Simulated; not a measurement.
# Mg2V2O6, r2SCAN0: a self-consistent calculation at fixed positions

Program: an electronic-structure code (development build), plane waves with its own PAW datasets. The cell is a known structure type with other elements put in, at an estimated volume. It was generated, and needn't be a real material.

## Input

Lengths are in Å, energies in eV and positions fractional. Keys for the starting density, mixing and convergence are left out.

```yaml
crystal:
  lattice:
    - [2.49641, 4.323906, 0.0]
    - [-2.49641, 4.323906, 0.0]
    - [-2.49641, 1.441299, 4.57659]
  atoms:
    - { symbol: Mg, position: [0.35563, 0.28874, 0.06689] }
    - { symbol: Mg, position: [0.64437, 0.71126, 0.93311] }
    - { symbol: V, position: [0.14496, 0.71008, 0.43488] }
    - { symbol: V, position: [0.85504, 0.28992, 0.56512] }
    - { symbol: O, position: [0.56231, 0.21308, 0.73923] }
    - { symbol: O, position: [0.22461, 0.82308, 0.73923] }
    - { symbol: O, position: [0.95231, 0.48538, 0.73923] }
    - { symbol: O, position: [0.43769, 0.78692, 0.26077] }
    - { symbol: O, position: [0.77539, 0.17692, 0.26077] }
    - { symbol: O, position: [0.04769, 0.51462, 0.26077] }
kpoints:
  mp_grid: { grid: [3, 3, 2], shift: [0, 0, 0] }
magnetization:
  spin_polarized: false
scf:
  occupations: { method: fermi_dirac, width: 0.0181 }
hamiltonian:
  pseudopotentials: { kind: paw }
  xc: r2scan0
basis:
  ecutwfc: 500
```

## Result

The hybrid ran on the mesh above. Its free energy and density were then corrected to a 5×5×4 mesh, by adding the change that an r2SCAN run showed between the two meshes.

- Free energy: -13102.1157 eV per cell, -1310.2116 eV per atom (its zero depends on the PAW datasets)
- Valence electrons: 82
- k-points at the start of the run: 10
- Spin: not polarised

Electrons near each atom are the smooth valence density's integral over a sphere (radii in Å: Mg 1.40, V 1.40, O 0.95). The spheres may overlap, only waves up to 11 Å⁻¹ are summed, and the values aren't ionic charges.

| Atom | Electrons |
|---|---|
| Mg 1 | 9.70 |
| Mg 2 | 9.70 |
| V 3 | 13.34 |
| V 4 | 13.34 |
| O 5 | 5.83 |
| O 6 | 5.84 |
| O 7 | 5.83 |
| O 8 | 5.83 |
| O 9 | 5.84 |
| O 10 | 5.83 |

Long-wave Fourier components of the smooth valence density, as the integral over the cell of the density times exp(-iG·r), in electrons:

| h k l | d, Å | Re | Im |
|---|---|---|---|
| 0 0 1 | 4.577 | -5.77 | 0.00 |
| 0 1 1 | 4.124 | 4.11 | 0.00 |
| 1 0 0 | 4.124 | 4.08 | 0.00 |
| 1 1 0 | 4.124 | 4.14 | 0.00 |
| 0 1 0 | 3.659 | -11.4 | 0.00 |
| 1 0 -1 | 3.659 | -11.5 | 0.00 |
| 1 1 1 | 3.659 | -11.5 | 0.00 |
| 0 1 2 | 2.688 | -22.6 | 0.00 |
| 1 0 1 | 2.688 | -22.5 | 0.00 |
| 1 1 -1 | 2.688 | -22.4 | 0.00 |
| 1 2 1 | 2.496 | 15.8 | 0.00 |
| 1 -1 -1 | 2.496 | 15.8 | 0.00 |
| 2 1 0 | 2.496 | 15.9 | 0.00 |
| 0 1 -1 | 2.318 | -0.90 | 0.00 |

This state isn't known to be the ground state.
